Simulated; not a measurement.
# O2CaCr, a composed functional: a self-consistent calculation at fixed positions

Program: an electronic-structure code (development build), plane waves with its own PAW datasets. The cell is a known structure type with other elements put in, then strained and with its atoms displaced. It was generated, and needn't be a real material.

## Input

Lengths are in Å, energies in eV and positions fractional. Keys for the starting density, mixing and convergence are left out.

```yaml
crystal:
  lattice:
    - [3.221041, 0.000152, 0.001539]
    - [-1.610389, 2.78803, -0.000418]
    - [0.002465, -1.85806, 5.338556]
  atoms:
    - { symbol: O, position: [0.240625, 0.40067, 0.750629] }
    - { symbol: O, position: [0.805769, 0.552114, 0.282462] }
    - { symbol: Ca, position: [0.024816, 0.935933, 0.987959] }
    - { symbol: Cr, position: [0.524708, 0.107651, 0.535172], spin: 3.0 }
kpoints:
  mp_grid: { grid: [7, 7, 4], shift: [0, 0, 0] }
magnetization:
  spin_polarized: true
scf:
  occupations: { method: fermi_dirac }
hamiltonian:
  pseudopotentials: { kind: paw }
  xc:
    exchange: hjs_pbesol
    correlation: pbesol
    exx: { coeff: 0.328, omega: 0.226 }
basis:
  ecutwfc: 420
```

## Result

- Free energy: -6292.5339 eV per cell, -1573.1335 eV per atom (its zero depends on the PAW datasets)
- Energy extrapolated to zero smearing: -6292.5339 eV per cell
- Valence electrons: 36
- k-points at the start of the run: 99
- Spin: collinear
- Total spin moment of the cell: about 4.0 μB

Electrons near each atom are the smooth valence density's integral over a sphere (radii in Å: O 0.95, Ca 1.40, Cr 1.40). The spheres may overlap, only waves up to 11 Å⁻¹ are summed, and the values aren't ionic charges. The spin moments are the program's own, from other spheres that don't overlap.

| Atom | Electrons | Spin moment, μB |
|---|---|---|
| O 1 | 5.84 | 0.05 |
| O 2 | 5.68 | 0.05 |
| Ca 3 | 8.83 | 0.01 |
| Cr 4 | 13.46 | 2.89 |

Long-wave Fourier components of the smooth valence density, as its integral over the cell times exp(-iG·r), in electrons:

| h k l | d, Å | Re | Im |
|---|---|---|---|
| 0 0 1 | 5.339 | -4.91 | 3.30 |
| 1 0 0 | 2.748 | -1.85 | 0.26 |
| 1 -1 0 | 2.747 | -1.02 | -7.88 |
| 0 1 -1 | 2.747 | -6.01 | 4.76 |
| 0 0 2 | 2.669 | 4.78 | -1.28 |
| 1 -1 1 | 2.634 | 5.14 | 3.39 |
| 0 1 0 | 2.633 | 3.99 | -4.50 |
| 1 0 -1 | 2.633 | 5.24 | -0.21 |
| 1 0 1 | 2.290 | 18.2 | -4.91 |
| 1 -1 -1 | 2.288 | 15.8 | 1.39 |
| 0 1 -2 | 2.288 | 18.0 | 1.76 |
| 1 -1 2 | 2.104 | -3.97 | -1.88 |
| 0 1 1 | 2.103 | 2.49 | 7.54 |
| 1 0 -2 | 2.103 | -3.22 | -3.17 |

This state isn't known to be the ground state.
